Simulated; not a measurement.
# Fe2O4H2, a composed functional: a self-consistent calculation at fixed positions

Program: an electronic-structure code (development build), plane waves with its own PAW datasets. The cell matches entry 1011026 of the Crystallography Open Database, at 0.965 times its volume per atom.

## Input

Lengths are in Å, energies in eV and positions fractional. Keys for the starting density, mixing and convergence are left out.

```yaml
crystal:
  lattice:
    - [-3.82473495, 0.0, 0.0]
    - [0.0, -6.18183905, 1.51210452]
    - [0.0, 6.18183905, 1.51210452]
  atoms:
    - { symbol: Fe, position: [0.75, 0.322, 0.678] }
    - { symbol: Fe, position: [0.25, 0.678, 0.322] }
    - { symbol: O, position: [0.75, 0.718, 0.282] }
    - { symbol: O, position: [0.25, 0.282, 0.718] }
    - { symbol: O, position: [0.75, 0.925, 0.075] }
    - { symbol: O, position: [0.25, 0.075, 0.925] }
    - { symbol: H, position: [0.0, 0.0, 0.0] }
    - { symbol: H, position: [0.5, 0.0, 0.0] }
kpoints:
  mp_grid: { grid: [5, 6, 6], shift: [0.0, 0.0, 0.0] }
magnetization:
  spin_polarized: false
scf:
  occupations: { method: fermi_dirac }
  lower_state_search: "off"
hamiltonian:
  pseudopotentials: { kind: paw }
  xc: { exchange: pbe, correlation: none }
basis:
  ecutwfc: 420
```

## Result

- Free energy: -11163.0209 eV per cell, -1395.3776 eV per atom (its zero depends on the PAW datasets)
- Energy extrapolated to zero smearing: -11162.8596 eV per cell
- Valence electrons: 58
- k-points at the start of the run: 39
- Spin: not polarised

Electrons near each atom are the smooth valence density's integral over a sphere (radii in Å: Fe 1.40, O 0.95, H 0.66). The spheres may overlap, only waves up to 11 Å⁻¹ are summed, and the values aren't ionic charges.

| Atom | Electrons |
|---|---|
| Fe 1 | 16.32 |
| Fe 2 | 16.32 |
| O 3 | 5.69 |
| O 4 | 5.69 |
| O 5 | 5.70 |
| O 6 | 5.70 |
| H 7 | 0.64 |
| H 8 | 0.64 |

Long-wave Fourier components of the smooth valence density, as its integral over the cell times exp(-iG·r), in electrons:

| h k l | d, Å | Re | Im |
|---|---|---|---|
| 0 1 -1 | 6.182 | -20.0 | 0.00 |
| 1 1 -1 | 3.252 | -22.4 | 0.00 |
| 1 -1 1 | 3.252 | 22.4 | 0.00 |
| 0 2 -2 | 3.091 | -0.92 | 0.00 |
| 0 0 1 | 2.938 | -2.71 | 0.00 |
| 0 1 0 | 2.938 | -2.71 | 0.00 |
| 0 1 -2 | 2.438 | 25.7 | 0.00 |
| 0 2 -1 | 2.438 | 25.7 | 0.00 |
| 1 2 -2 | 2.404 | 6.61 | 0.00 |
| 1 -2 2 | 2.404 | -6.61 | 0.00 |
| 1 0 1 | 2.330 | -6.93 | 0.00 |
| 1 0 -1 | 2.330 | 6.93 | 0.00 |
| 1 1 0 | 2.330 | 6.93 | 0.00 |
| 1 -1 0 | 2.330 | -6.93 | 0.00 |

This state isn't known to be the ground state.
